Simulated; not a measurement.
# SnHgK2Se4, B3LYP: a self-consistent calculation at fixed positions

Program: an electronic-structure code (development build), plane waves with its own PAW datasets. The cell is strained, with displaced atoms. It was generated, and needn't be a real material.

## Input

Lengths are in Å, energies in eV and positions fractional. Keys for the starting density, mixing and convergence are left out.

```yaml
crystal:
  lattice:
    - [-4.134432, 3.986147, 3.405846]
    - [4.126179, -3.966129, 3.373025]
    - [3.975546, 3.807243, -3.382606]
  atoms:
    - { symbol: Sn, position: [0.506397, 0.512889, 0.010772] }
    - { symbol: Hg, position: [0.000642, 0.986538, 0.993537] }
    - { symbol: K, position: [0.493495, 0.005877, 0.507948] }
    - { symbol: K, position: [0.006518, 0.509738, 0.505335] }
    - { symbol: Se, position: [0.568681, 0.558555, 0.656347] }
    - { symbol: Se, position: [0.430405, 0.084773, 0.998091] }
    - { symbol: Se, position: [0.902927, 0.905813, 0.344262] }
    - { symbol: Se, position: [0.110338, 0.442925, 0.001828] }
kpoints:
  mp_grid: { grid: [2, 2, 2], shift: [0, 0, 0] }
magnetization:
  spin_polarized: false
scf:
  occupations: { method: fermi_dirac }
hamiltonian:
  pseudopotentials: { kind: paw }
  xc: b3lyp
basis:
  ecutwfc: 420
```

## Result

The hybrid ran on the mesh above. Its free energy and density were then corrected to a 4×4×3 mesh, by adding the change that a BLYP run showed between the two meshes.

- Free energy: -44877.3582 eV per cell, -5609.6698 eV per atom (its zero depends on the PAW datasets)
- Valence electrons: 116
- k-points at the start of the run: 8
- Spin: not polarised

Electrons near each atom are the smooth valence density's integral over a sphere (radii in Å: Sn 1.40, Hg 1.40, K 1.40, Se 1.40). The spheres may overlap, only waves up to 11 Å⁻¹ are summed, and the values aren't ionic charges.

| Atom | Electrons |
|---|---|
| Sn 1 | 12.44 |
| Hg 2 | 18.66 |
| K 3 | 7.84 |
| K 4 | 7.84 |
| Se 5 | 15.14 |
| Se 6 | 15.09 |
| Se 7 | 15.17 |
| Se 8 | 15.14 |

Long-wave Fourier components of the smooth valence density, as its integral over the cell times exp(-iG·r), in electrons:

| h k l | d, Å | Re | Im |
|---|---|---|---|
| 1 -1 0 | 5.729 | 27.5 | -1.81 |
| 0 0 1 | 5.504 | 26.6 | 0.57 |
| 1 0 -1 | 5.203 | 2.58 | -2.60 |
| 0 1 0 | 5.192 | 3.13 | 3.31 |
| 1 0 0 | 5.128 | 2.47 | -1.20 |
| 0 1 -1 | 5.099 | 3.00 | 1.62 |
| 1 -1 -1 | 4.048 | 8.43 | 1.13 |
| 1 -1 1 | 3.894 | 10.6 | -0.02 |
| 1 1 -1 | 3.389 | -12.4 | 0.24 |
| 2 -1 -1 | 3.222 | 7.86 | 28.7 |
| 1 -2 0 | 3.209 | 4.25 | -35.8 |
| 2 -1 0 | 3.164 | 7.52 | 33.9 |
| 1 -2 1 | 3.147 | 3.89 | -36.0 |
| 0 1 1 | 3.135 | 6.18 | -28.9 |

This state isn't known to be the ground state.
